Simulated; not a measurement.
# Ba2ErTaO6, a composed functional: a self-consistent calculation at fixed positions

Program: an electronic-structure code (development build), plane waves with its own PAW datasets. The cell is a slab in vacuum. It was generated, and needn't be a real material.

## Input

Lengths are in Å, energies in eV and positions fractional. Keys for the starting density, mixing and convergence are left out.

```yaml
crystal:
  lattice:
    - [5.928888, 0.0, 0.0]
    - [2.953889, 5.103541, 0.0]
    - [0.0, 0.0, 15.466525]
  atoms:
    - { symbol: Ba, position: [0.446426, 0.478968, 0.19691] }
    - { symbol: Ba, position: [0.783057, 0.794758, 0.039637] }
    - { symbol: Er, position: [0.785454, 0.789407, 0.275386] }
    - { symbol: Ta, position: [0.121393, 0.120062, 0.115883] }
    - { symbol: O, position: [0.968812, 0.444941, 0.192442] }
    - { symbol: O, position: [0.454463, 0.956181, 0.189542] }
    - { symbol: O, position: [0.293374, 0.807328, 0.03903] }
    - { symbol: O, position: [0.803644, 0.275461, 0.041319] }
    - { symbol: O, position: [0.276591, 0.284777, 0.042709] }
    - { symbol: O, position: [0.978125, 0.971147, 0.184919] }
kpoints:
  mp_grid: { grid: [4, 4, 1], shift: [0.0, 0.5, 0.0] }
magnetization:
  spin_polarized: false
scf:
  occupations: { method: fermi_dirac }
  lower_state_search: "off"
hamiltonian:
  pseudopotentials: { kind: paw }
  xc:
    exchange: { pbe: { weight: 1.0, kappa: 0.946, mu: 0.2581 } }
    correlation: pbesol
basis:
  ecutwfc: 420
```

## Result

- Free energy: -37603.5069 eV per cell, -3760.3507 eV per atom (its zero depends on the PAW datasets)
- Energy extrapolated to zero smearing: -37603.1298 eV per cell
- Valence electrons: 91
- k-points at the start of the run: 8
- Spin: not polarised

Electrons near each atom are the smooth valence density's integral over a sphere (radii in Å: Ba 1.40, Er 1.40, Ta 1.40, O 0.95). The spheres may overlap, only waves up to 11 Å⁻¹ are summed, and the values aren't ionic charges.

| Atom | Electrons |
|---|---|
| Ba 1 | 7.35 |
| Ba 2 | 7.32 |
| Er 3 | 20.18 |
| Ta 4 | 12.07 |
| O 5 | 5.70 |
| O 6 | 5.71 |
| O 7 | 5.57 |
| O 8 | 5.57 |
| O 9 | 5.57 |
| O 10 | 5.79 |

Long-wave Fourier components of the smooth valence density, as the integral over the cell of the density times exp(-iG·r), in electrons:

| h k l | d, Å | Re | Im |
|---|---|---|---|
| 0 0 1 | 15.466 | 42.6 | -62.0 |
| 0 0 2 | 7.733 | -14.4 | -35.0 |
| 0 0 3 | 5.155 | -1.09 | 2.94 |
| 1 0 0 | 5.131 | 11.4 | 9.99 |
| 1 1 0 | 5.122 | -15.7 | -3.44 |
| 0 1 0 | 5.104 | 12.4 | 11.3 |
| 1 0 1 | 4.870 | 16.9 | -16.2 |
| 1 0 -1 | 4.870 | -6.36 | 0.62 |
| 1 1 1 | 4.862 | 2.77 | 5.17 |
| 1 1 -1 | 4.862 | 1.84 | -24.6 |
| 0 1 1 | 4.846 | 19.0 | -15.9 |
| 0 1 -1 | 4.846 | -6.65 | 1.32 |
| 1 0 2 | 4.276 | -14.4 | -21.4 |
| 1 0 -2 | 4.276 | 9.85 | -9.62 |

This state isn't known to be the ground state. Spin polarisation was switched off, and a magnetic state may lie much lower.
